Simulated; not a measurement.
# Te2Pb2, a composed functional: a self-consistent calculation at fixed positions

Program: an electronic-structure code (development build), plane waves with its own PAW datasets. The cell is strained, with displaced atoms. It was generated, and needn't be a real material.

## Input

Lengths are in Å, energies in eV and positions fractional. Keys for the starting density, mixing and convergence are left out.

```yaml
crystal:
  lattice:
    - [-3.149678, 6.354943, 3.189869]
    - [3.170154, 0.019132, 3.172082]
    - [3.187741, 3.19573, 0.001545]
  atoms:
    - { symbol: Te, position: [0.229852, 0.595068, 0.613734] }
    - { symbol: Te, position: [0.743107, 0.218767, 0.509166] }
    - { symbol: Pb, position: [0.950039, 0.944845, 0.032196] }
    - { symbol: Pb, position: [0.496531, 0.539346, 0.97492] }
kpoints:
  mp_grid: { grid: [3, 5, 5], shift: [0.5, 0.0, 0.0] }
magnetization:
  spin_polarized: false
scf:
  occupations: { method: fermi_dirac }
  lower_state_search: "off"
hamiltonian:
  pseudopotentials: { kind: paw }
  xc:
    exchange: { pbe: { weight: 1.0, kappa: 1.132, mu: 0.1592 } }
    correlation: lyp
basis:
  ecutwfc: 420
```

## Result

- Free energy: -37431.9663 eV per cell, -9357.9916 eV per atom (its zero depends on the PAW datasets)
- Energy extrapolated to zero smearing: -37431.9656 eV per cell
- Valence electrons: 60
- k-points at the start of the run: 38
- Spin: not polarised

Electrons near each atom are the smooth valence density's integral over a sphere (radii in Å: Te 1.40, Pb 1.40). The spheres may overlap, only waves up to 11 Å⁻¹ are summed, and the values aren't ionic charges.

| Atom | Electrons |
|---|---|
| Te 1 | 14.16 |
| Te 2 | 14.23 |
| Pb 3 | 12.01 |
| Pb 4 | 11.99 |

Long-wave Fourier components of the smooth valence density, as its integral over the cell times exp(-iG·r), in electrons:

| h k l | d, Å | Re | Im |
|---|---|---|---|
| 1 0 0 | 7.330 | 0.60 | 3.56 |
| 1 0 1 | 3.842 | 6.21 | -2.51 |
| 0 1 1 | 3.837 | 1.27 | 2.41 |
| 0 1 0 | 3.822 | -7.39 | 0.61 |
| 1 1 1 | 3.680 | -4.13 | -2.79 |
| 0 0 1 | 3.678 | -1.74 | 7.45 |
| 2 0 0 | 3.665 | -5.49 | 1.90 |
| 1 -1 0 | 3.651 | -0.61 | 11.9 |
| 2 0 1 | 3.182 | 33.7 | 0.68 |
| 1 1 0 | 3.176 | 28.0 | 14.3 |
| 1 -1 -1 | 3.174 | 35.3 | -0.05 |
| 2 1 1 | 2.924 | -4.50 | 4.49 |
| 1 0 -1 | 2.919 | -6.78 | 1.56 |
| 2 -1 0 | 2.901 | 5.01 | -2.28 |

This state isn't known to be the ground state.
